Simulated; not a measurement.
# MgNi6As4, PBE: a self-consistent calculation at fixed positions

Program: an electronic-structure code (development build), plane waves with its own PAW datasets. The cell is a known structure type with other elements put in, then strained and with its atoms displaced. It was generated, and needn't be a real material.

## Input

Lengths are in Å, energies in eV and positions fractional. Keys for the starting density, mixing and convergence are left out.

```yaml
crystal:
  lattice:
    - [3.564098, 6.064848, 0.003184]
    - [-3.518213, 6.038356, -0.048045]
    - [0.025449, -0.012867, 3.439008]
  atoms:
    - { symbol: Mg, position: [0.993391, 0.008293, 0.009119] }
    - { symbol: Ni, position: [0.533159, 0.937858, 0.007252] }
    - { symbol: Ni, position: [0.912149, 0.543715, 0.990338] }
    - { symbol: Ni, position: [0.533058, 0.546744, 0.997713] }
    - { symbol: Ni, position: [0.201172, 0.61696, 0.50034] }
    - { symbol: Ni, position: [0.597536, 0.198947, 0.496403] }
    - { symbol: Ni, position: [0.196247, 0.187119, 0.513466] }
    - { symbol: As, position: [0.33116, 0.332823, 0.999846] }
    - { symbol: As, position: [0.809356, 0.374861, 0.51321] }
    - { symbol: As, position: [0.373676, 0.806012, 0.476113] }
    - { symbol: As, position: [0.809809, 0.819109, 0.50079] }
kpoints:
  mp_grid: { grid: [3, 3, 5], shift: [0.0, 0.5, 0.5] }
magnetization:
  spin_polarized: false
scf:
  occupations: { method: fermi_dirac }
  lower_state_search: "off"
hamiltonian:
  pseudopotentials: { kind: paw }
  xc: pbe
basis:
  ecutwfc: 420
```

## Result

- Free energy: -56389.7098 eV per cell, -5126.3373 eV per atom (its zero depends on the PAW datasets)
- Energy extrapolated to zero smearing: -56389.6126 eV per cell
- Valence electrons: 178
- k-points at the start of the run: 23
- Spin: not polarised

Electrons near each atom are the smooth valence density's integral over a sphere (radii in Å: Mg 1.40, Ni 1.38, As 1.40). The spheres may overlap, only waves up to 11 Å⁻¹ are summed, and the values aren't ionic charges.

| Atom | Electrons |
|---|---|
| Mg 1 | 8.96 |
| Ni 2 | 17.93 |
| Ni 3 | 17.89 |
| Ni 4 | 17.99 |
| Ni 5 | 17.93 |
| Ni 6 | 17.95 |
| Ni 7 | 17.86 |
| As 8 | 14.55 |
| As 9 | 14.45 |
| As 10 | 14.58 |
| As 11 | 14.43 |

Long-wave Fourier components of the smooth valence density, as its integral over the cell times exp(-iG·r), in electrons:

| h k l | d, Å | Re | Im |
|---|---|---|---|
| 1 0 0 | 6.133 | -18.7 | -2.33 |
| 0 1 0 | 6.092 | -14.2 | -1.17 |
| 1 1 0 | 6.051 | -14.6 | 1.08 |
| 1 -1 0 | 3.541 | -7.80 | -1.82 |
| 2 1 0 | 3.517 | -7.19 | -4.95 |
| 1 2 0 | 3.494 | -11.1 | 4.64 |
| 0 0 1 | 3.439 | -14.2 | 0.26 |
| 2 0 0 | 3.066 | 0.67 | 4.91 |
| 0 2 0 | 3.046 | 1.19 | -4.40 |
| 2 2 0 | 3.026 | 1.37 | -2.25 |
| 0 1 -1 | 3.016 | -14.3 | 11.5 |
| 1 0 1 | 3.011 | -11.8 | 13.4 |
| 1 1 -1 | 2.999 | -14.2 | -8.01 |
| 1 0 -1 | 2.988 | -9.90 | 7.96 |

This state isn't known to be the ground state.
